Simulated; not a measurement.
# TmNi3B, r2SCAN +U: a self-consistent calculation at fixed positions

Program: an electronic-structure code (development build), plane waves with its own PAW datasets. The cell is a known structure type with other elements put in, then strained and with its atoms displaced. It was generated, and needn't be a real material.

## Input

Lengths are in Å, energies in eV and positions fractional. Keys for the starting density, mixing and convergence are left out.

```yaml
crystal:
  lattice:
    - [3.778675, -0.058192, -0.033891]
    - [-0.058192, 3.702177, -0.07987]
    - [-0.033891, -0.07987, 3.881664]
  atoms:
    - { symbol: Tm, position: [0.979218, 0.989803, 0.023431] }
    - { symbol: Ni, position: [0.999865, 0.479457, 0.51691] }
    - { symbol: Ni, position: [0.501689, 0.0029, 0.512272] }
    - { symbol: Ni, position: [0.523754, 0.485023, 0.997892] }
    - { symbol: B, position: [0.463131, 0.507467, 0.479261] }
kpoints:
  mp_grid: { grid: [5, 5, 5], shift: [0.0, 0.0, 0.0] }
magnetization:
  spin_polarized: false
scf:
  occupations: { method: tetrahedron }
hamiltonian:
  pseudopotentials: { kind: paw }
  xc: r2scan
  hubbard:
    projectors: all-electron-ortho-atomic
    sites: [{ species: Ni, l: d, u_eff: 6.78 }]
basis:
  ecutwfc: 500
```

## Result

- Free energy: -30605.1164 eV per cell, -6121.0233 eV per atom (its zero depends on the PAW datasets)
- Valence electrons: 80
- k-points at the start of the run: 63
- Spin: not polarised

Electrons near each atom are the smooth valence density's integral over a sphere (radii in Å: Tm 1.40, Ni 1.38, B 1.15). The spheres may overlap, only waves up to 11 Å⁻¹ are summed, and the values aren't ionic charges.

| Atom | Electrons |
|---|---|
| Tm 1 | 21.26 |
| Ni 2 | 18.57 |
| Ni 3 | 18.59 |
| Ni 4 | 18.45 |
| B 5 | 3.79 |

Eigenvalues of the Hubbard occupation matrices (for one spin):

- Ni 2 3d: 0.86 0.88 0.89 0.93 0.96
- Ni 3 3d: 0.86 0.88 0.89 0.93 0.96
- Ni 4 3d: 0.88 0.89 0.89 0.92 0.96

Long-wave Fourier components of the smooth valence density, as its integral over the cell times exp(-iG·r), in electrons:

| h k l | d, Å | Re | Im |
|---|---|---|---|
| 0 0 1 | 3.878 | 0.78 | 0.10 |
| 1 0 0 | 3.777 | 0.88 | 4.29 |
| 0 1 0 | 3.698 | 0.94 | -2.40 |
| 0 1 -1 | 2.735 | 2.30 | 4.12 |
| 1 0 -1 | 2.732 | 2.57 | 5.82 |
| 1 -1 0 | 2.685 | 2.53 | -0.24 |
| 1 0 1 | 2.681 | 2.91 | 2.20 |
| 0 1 1 | 2.621 | 2.83 | -0.97 |
| 1 1 0 | 2.602 | 2.54 | 1.02 |
| 1 -1 1 | 2.226 | 46.0 | -7.46 |
| 1 1 -1 | 2.205 | 45.2 | 6.65 |
| 1 -1 -1 | 2.190 | 45.3 | 0.38 |
| 1 1 1 | 2.119 | 44.8 | -1.02 |
| 0 0 2 | 1.939 | 41.7 | -6.62 |

This state isn't known to be the ground state.
